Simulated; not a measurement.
# La2O2Te, a composed functional: a self-consistent calculation at fixed positions

Program: an electronic-structure code (development build), plane waves with its own PAW datasets. The cell is strained, with displaced atoms. It was generated, and needn't be a real material.

## Input

Lengths are in Å, energies in eV and positions fractional. Keys for the starting density, mixing and convergence are left out.

```yaml
crystal:
  lattice:
    - [-0.042031, 4.108886, -0.02902]
    - [4.110974, -0.042031, 0.01508]
    - [2.010494, 2.079572, -6.649797]
  atoms:
    - { symbol: La, position: [0.278537, 0.364559, 0.31342] }
    - { symbol: La, position: [0.657103, 0.621726, 0.717729] }
    - { symbol: O, position: [0.744391, 0.257103, 0.521123] }
    - { symbol: O, position: [0.265507, 0.797555, 0.497557] }
    - { symbol: Te, position: [0.017978, 0.998293, 0.015971] }
kpoints:
  mp_grid: { grid: [5, 5, 3], shift: [0.5, 0.5, 0.0] }
magnetization:
  spin_polarized: false
scf:
  occupations: { method: fermi_dirac }
  lower_state_search: "off"
hamiltonian:
  pseudopotentials: { kind: paw }
  xc: { exchange: r2scan, correlation: pbesol }
basis:
  ecutwfc: 500
```

## Result

- Free energy: -20704.8342 eV per cell, -4140.9668 eV per atom (its zero depends on the PAW datasets)
- Energy extrapolated to zero smearing: -20704.8342 eV per cell
- Valence electrons: 50
- k-points at the start of the run: 38
- Spin: not polarised

Electrons near each atom are the smooth valence density's integral over a sphere (radii in Å: La 1.40, O 0.95, Te 1.40). The spheres may overlap, only waves up to 11 Å⁻¹ are summed, and the values aren't ionic charges.

| Atom | Electrons |
|---|---|
| La 1 | 8.24 |
| La 2 | 8.15 |
| O 3 | 5.74 |
| O 4 | 5.70 |
| Te 5 | 14.27 |

Long-wave Fourier components of the smooth valence density, as the integral over the cell of the density times exp(-iG·r), in electrons:

| h k l | d, Å | Re | Im |
|---|---|---|---|
| 0 0 1 | 6.642 | -2.50 | -0.27 |
| 1 0 1 | 3.940 | 2.32 | -3.38 |
| 0 1 0 | 3.934 | 4.97 | -0.45 |
| 0 1 1 | 3.919 | 5.44 | -0.60 |
| 1 0 0 | 3.909 | 6.63 | -2.21 |
| 0 0 2 | 3.321 | 12.1 | -1.66 |
| 1 0 2 | 3.033 | 16.6 | -3.03 |
| 0 1 -1 | 3.023 | 14.8 | 2.25 |
| 0 1 2 | 3.002 | 16.9 | -2.92 |
| 1 0 -1 | 2.991 | 18.3 | 2.25 |
| 1 -1 0 | 2.936 | 7.25 | -1.27 |
| 1 1 1 | 2.876 | 7.59 | 1.57 |
| 1 -1 1 | 2.700 | 17.2 | -1.17 |
| 1 -1 -1 | 2.670 | 12.7 | 0.46 |

This state isn't known to be the ground state.
